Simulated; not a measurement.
# Eu2AlH6, a composed functional: a self-consistent calculation at fixed positions

Program: an electronic-structure code (development build), plane waves with its own PAW datasets. The cell is a known structure type with other elements put in, at an estimated volume. It was generated, and needn't be a real material.

## Input

Lengths are in Å, energies in eV and positions fractional. Keys for the starting density, mixing and convergence are left out.

```yaml
crystal:
  lattice:
    - [5.445334, 0.0, 0.0]
    - [-2.722667, 4.715801, 0.0]
    - [0.0, 0.0, 4.055035]
  atoms:
    - { symbol: Eu, position: [0.3333, 0.6667, 0.2641] }
    - { symbol: Eu, position: [0.6667, 0.3333, 0.7359] }
    - { symbol: Al, position: [0.0, 0.0, 0.0] }
    - { symbol: H, position: [0.8221, 0.1779, 0.243] }
    - { symbol: H, position: [0.8221, 0.6442, 0.243] }
    - { symbol: H, position: [0.3558, 0.1779, 0.243] }
    - { symbol: H, position: [0.1779, 0.8221, 0.757] }
    - { symbol: H, position: [0.6442, 0.8221, 0.757] }
    - { symbol: H, position: [0.1779, 0.3558, 0.757] }
kpoints:
  mp_grid: { grid: [4, 4, 5], shift: [0.0, 0.0, 0.0] }
magnetization:
  spin_polarized: false
scf:
  occupations: { method: fermi_dirac }
  lower_state_search: "off"
hamiltonian:
  pseudopotentials: { kind: paw }
  xc:
    exchange: { pbe: { weight: 1.0, kappa: 0.679, mu: 0.2706 } }
    correlation: lda
basis:
  ecutwfc: 420
```

## Result

- Free energy: -18429.0205 eV per cell, -2047.6689 eV per atom (its zero depends on the PAW datasets)
- Energy extrapolated to zero smearing: -18428.6721 eV per cell
- Valence electrons: 43
- k-points at the start of the run: 27
- Spin: not polarised

Electrons near each atom are the smooth valence density's integral over a sphere (radii in Å: Eu 1.40, Al 1.40, H 0.66). The spheres may overlap, only waves up to 11 Å⁻¹ are summed, and the values aren't ionic charges.

| Atom | Electrons |
|---|---|
| Eu 1 | 14.81 |
| Eu 2 | 14.81 |
| Al 3 | 2.08 |
| H 4 | 0.68 |
| H 5 | 0.68 |
| H 6 | 0.68 |
| H 7 | 0.68 |
| H 8 | 0.68 |
| H 9 | 0.68 |

Long-wave Fourier components of the smooth valence density, as its integral over the cell times exp(-iG·r), in electrons:

| h k l | d, Å | Re | Im |
|---|---|---|---|
| 0 1 0 | 4.716 | -11.1 | 0.00 |
| 1 0 0 | 4.716 | -11.1 | 0.00 |
| 1 -1 0 | 4.716 | -11.1 | 0.00 |
| 0 0 1 | 4.055 | -0.72 | 0.00 |
| 0 1 1 | 3.075 | 17.0 | 0.00 |
| 0 1 -1 | 3.075 | -14.1 | 0.00 |
| 1 0 1 | 3.075 | -14.1 | 0.00 |
| 1 0 -1 | 3.075 | 17.0 | 0.00 |
| 1 -1 1 | 3.075 | 17.0 | 0.00 |
| 1 -1 -1 | 3.075 | -14.1 | 0.00 |
| 1 1 0 | 2.723 | 16.7 | 0.00 |
| 1 -2 0 | 2.723 | 16.7 | 0.00 |
| 2 -1 0 | 2.723 | 16.7 | 0.00 |
| 0 2 0 | 2.358 | -9.37 | 0.00 |

A later search on this cell and these settings reached a state 12 meV per atom lower, so the state above isn't the ground state.
